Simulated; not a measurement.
# CuB2O6Ti, a composed functional: a self-consistent calculation at fixed positions

Program: an electronic-structure code (development build), plane waves with its own PAW datasets. The cell is a known structure type with other elements put in, at an estimated volume. It was generated, and needn't be a real material.

## Input

Lengths are in Å, energies in eV and positions fractional. Keys for the starting density, mixing and convergence are left out.

```yaml
crystal:
  lattice:
    - [2.22330295, 3.85087294, 0.0]
    - [-2.22330295, 3.85087294, 0.0]
    - [-2.22330295, 1.283621, 4.70135838]
  atoms:
    - { symbol: Cu, position: [0.5, 0.0, 0.5] }
    - { symbol: B, position: [0.27, 0.46, 0.81] }
    - { symbol: B, position: [0.73, 0.54, 0.19] }
    - { symbol: O, position: [0.524, 0.243, 0.735] }
    - { symbol: O, position: [0.233, 0.789, 0.735] }
    - { symbol: O, position: [0.978, 0.498, 0.735] }
    - { symbol: O, position: [0.476, 0.757, 0.265] }
    - { symbol: O, position: [0.767, 0.211, 0.265] }
    - { symbol: O, position: [0.022, 0.502, 0.265] }
    - { symbol: Ti, position: [0.0, 0.0, 0.0] }
kpoints:
  mp_grid: { grid: [5, 5, 4], shift: [0.0, 0.0, 0.0] }
magnetization:
  spin_polarized: false
scf:
  occupations: { method: gaussian, width: 0.0266 }
  lower_state_search: "off"
hamiltonian:
  pseudopotentials: { kind: paw }
  xc: { exchange: r2scan, correlation: pbe }
basis:
  ecutwfc: 500
```

## Result

- Free energy: -12862.0442 eV per cell, -1286.2044 eV per atom (its zero depends on the PAW datasets)
- Energy extrapolated to zero smearing: -12862.0429 eV per cell
- Valence electrons: 73
- k-points at the start of the run: 51
- Spin: not polarised

Electrons near each atom are the smooth valence density's integral over a sphere (radii in Å: Cu 1.40, B 1.15, O 0.95, Ti 1.40). The spheres may overlap, only waves up to 11 Å⁻¹ are summed, and the values aren't ionic charges.

| Atom | Electrons |
|---|---|
| Cu 1 | 19.10 |
| B 2 | 6.98 |
| B 3 | 6.98 |
| O 4 | 6.07 |
| O 5 | 6.07 |
| O 6 | 6.07 |
| O 7 | 6.07 |
| O 8 | 6.07 |
| O 9 | 6.07 |
| Ti 10 | 11.43 |

Long-wave Fourier components of the smooth valence density, as its integral over the cell times exp(-iG·r), in electrons:

| h k l | d, Å | Re | Im |
|---|---|---|---|
| 0 0 1 | 4.701 | -9.11 | 0.00 |
| 1 0 0 | 3.715 | -6.69 | 0.00 |
| 0 1 1 | 3.715 | -6.69 | 0.00 |
| 1 1 0 | 3.715 | -6.69 | 0.00 |
| 1 0 -1 | 3.380 | 13.3 | 0.00 |
| 0 1 0 | 3.380 | 13.3 | 0.00 |
| 1 1 1 | 3.380 | 13.3 | 0.00 |
| 0 1 2 | 2.600 | 27.2 | 0.00 |
| 1 0 1 | 2.600 | 27.2 | 0.00 |
| 1 1 -1 | 2.600 | 27.2 | 0.00 |
| 0 0 2 | 2.351 | -4.95 | 0.00 |
| 0 1 -1 | 2.276 | -7.60 | 0.00 |
| 1 0 -2 | 2.276 | -7.60 | 0.00 |
| 1 1 2 | 2.276 | -7.60 | 0.00 |

This state isn't known to be the ground state.
